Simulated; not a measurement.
# LaSi3Ir, r2SCAN: a self-consistent calculation at fixed positions

Program: an electronic-structure code (development build), plane waves with its own PAW datasets. The cell matches entry 1534501 of the Crystallography Open Database, at 1.010 times its volume per atom.

## Input

Lengths are in Å, energies in eV and positions fractional. Keys for the starting density, mixing and convergence are left out.

```yaml
crystal:
  lattice:
    - [-2.14614243, 2.14614243, 4.93141189]
    - [2.14614243, -2.14614243, 4.93141189]
    - [2.14614243, 2.14614243, -4.93141189]
  atoms:
    - { symbol: La, position: [0.0, 0.0, 0.0] }
    - { symbol: Si, position: [0.7615, 0.2615, 0.5] }
    - { symbol: Si, position: [0.2615, 0.7615, 0.5] }
    - { symbol: Ir, position: [0.6553, 0.6553, 0.0] }
    - { symbol: Si, position: [0.4112, 0.4112, 0.0] }
kpoints:
  mp_grid: { grid: [5, 5, 6], shift: [0.0, 0.0, 0.5] }
magnetization:
  spin_polarized: false
scf:
  occupations: { method: fermi_dirac }
  lower_state_search: "off"
hamiltonian:
  pseudopotentials: { kind: paw }
  xc: r2scan
basis:
  ecutwfc: 500
```

## Result

- Free energy: -20135.0986 eV per cell, -4027.0197 eV per atom (its zero depends on the PAW datasets)
- Energy extrapolated to zero smearing: -20135.0750 eV per cell
- Valence electrons: 40
- k-points at the start of the run: 45
- Spin: not polarised

Electrons near each atom are the smooth valence density's integral over a sphere (radii in Å: La 1.40, Si 1.40, Ir 1.40). The spheres may overlap, only waves up to 11 Å⁻¹ are summed, and the values aren't ionic charges.

| Atom | Electrons |
|---|---|
| La 1 | 8.23 |
| Si 2 | 3.63 |
| Si 3 | 3.63 |
| Ir 4 | 16.41 |
| Si 5 | 3.57 |

Long-wave Fourier components of the smooth valence density, as its integral over the cell times exp(-iG·r), in electrons:

| h k l | d, Å | Re | Im |
|---|---|---|---|
| 1 1 -1 | 4.931 | -1.72 | -9.86 |
| 0 1 0 | 3.936 | -2.76 | 9.30 |
| 0 1 -1 | 3.936 | -2.76 | 9.30 |
| 1 0 0 | 3.936 | -2.76 | 9.30 |
| 1 0 -1 | 3.936 | -2.76 | 9.30 |
| 0 0 1 | 3.035 | 13.0 | 0.00 |
| 1 -1 0 | 3.035 | 13.0 | 0.00 |
| 1 2 -2 | 2.610 | 11.4 | 1.12 |
| 1 2 -1 | 2.610 | 11.4 | 1.12 |
| 2 1 -2 | 2.610 | 11.4 | 1.12 |
| 2 1 -1 | 2.610 | 11.4 | 1.12 |
| 0 2 -1 | 2.585 | 1.27 | -7.42 |
| 1 1 0 | 2.585 | 1.26 | -7.42 |
| 1 1 -2 | 2.585 | 1.26 | -7.42 |

This state isn't known to be the ground state.
